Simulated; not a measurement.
# Pb2W2O8, PBEsol: a self-consistent calculation at fixed positions

Program: an electronic-structure code (development build), plane waves with its own PAW datasets. The cell matches entry 9009813 of the Crystallography Open Database, at 0.994 times its volume per atom.

## Input

Lengths are in Å, energies in eV and positions fractional. Keys for the starting density, mixing and convergence are left out.

```yaml
crystal:
  lattice:
    - [-2.7108156, 2.7108156, 6.0121383]
    - [2.7108156, -2.7108156, 6.0121383]
    - [2.7108156, 2.7108156, -6.0121383]
  atoms:
    - { symbol: Pb, position: [0.875, 0.625, 0.25] }
    - { symbol: Pb, position: [0.125, 0.375, 0.75] }
    - { symbol: W, position: [0.375, 0.125, 0.25] }
    - { symbol: W, position: [0.625, 0.875, 0.75] }
    - { symbol: O, position: [0.14927, 0.27499, 0.3426] }
    - { symbol: O, position: [0.77499, 0.93239, 0.12572] }
    - { symbol: O, position: [0.43239, 0.80667, 0.1574] }
    - { symbol: O, position: [0.30667, 0.64927, 0.37428] }
    - { symbol: O, position: [0.85073, 0.72501, 0.6574] }
    - { symbol: O, position: [0.22501, 0.06761, 0.87428] }
    - { symbol: O, position: [0.56761, 0.19333, 0.8426] }
    - { symbol: O, position: [0.69333, 0.35073, 0.62572] }
kpoints:
  mp_grid: { grid: [4, 4, 5], shift: [0.0, 0.0, 0.0] }
magnetization:
  spin_polarized: false
scf:
  occupations: { method: tetrahedron }
  lower_state_search: "off"
hamiltonian:
  pseudopotentials: { kind: paw }
  xc: pbesol
basis:
  ecutwfc: 420
```

## Result

- Free energy: -48512.5640 eV per cell, -4042.7137 eV per atom (its zero depends on the PAW datasets)
- Valence electrons: 104
- k-points at the start of the run: 42
- Spin: not polarised

Electrons near each atom are the smooth valence density's integral over a sphere (radii in Å: Pb 1.40, W 1.40, O 0.95). The spheres may overlap, only waves up to 11 Å⁻¹ are summed, and the values aren't ionic charges.

| Atom | Electrons |
|---|---|
| Pb 1 | 11.78 |
| Pb 2 | 11.78 |
| W 3 | 13.92 |
| W 4 | 13.92 |
| O 5 | 5.72 |
| O 6 | 5.72 |
| O 7 | 5.72 |
| O 8 | 5.72 |
| O 9 | 5.72 |
| O 10 | 5.72 |
| O 11 | 5.72 |
| O 12 | 5.72 |

Long-wave Fourier components of the smooth valence density, as its integral over the cell times exp(-iG·r), in electrons:

| h k l | d, Å | Re | Im |
|---|---|---|---|
| 0 1 0 | 4.942 | 5.35 | 0.00 |
| 0 1 -1 | 4.942 | 5.35 | 0.00 |
| 1 0 0 | 4.942 | -5.35 | 0.00 |
| 1 0 -1 | 4.942 | 5.35 | 0.00 |
| 0 2 -1 | 3.232 | 32.5 | 0.00 |
| 1 1 0 | 3.232 | -32.5 | 0.00 |
| 1 1 -2 | 3.232 | 32.5 | 0.00 |
| 2 0 -1 | 3.232 | -32.5 | 0.00 |
| 1 2 -2 | 3.223 | 6.46 | 0.00 |
| 1 2 -1 | 3.223 | -6.46 | 0.00 |
| 2 1 -2 | 3.223 | -6.46 | 0.00 |
| 2 1 -1 | 3.223 | -6.46 | 0.00 |
| 2 2 -2 | 3.006 | -10.8 | 0.00 |
| 1 -1 1 | 2.711 | -6.45 | 0.00 |

This state isn't known to be the ground state.
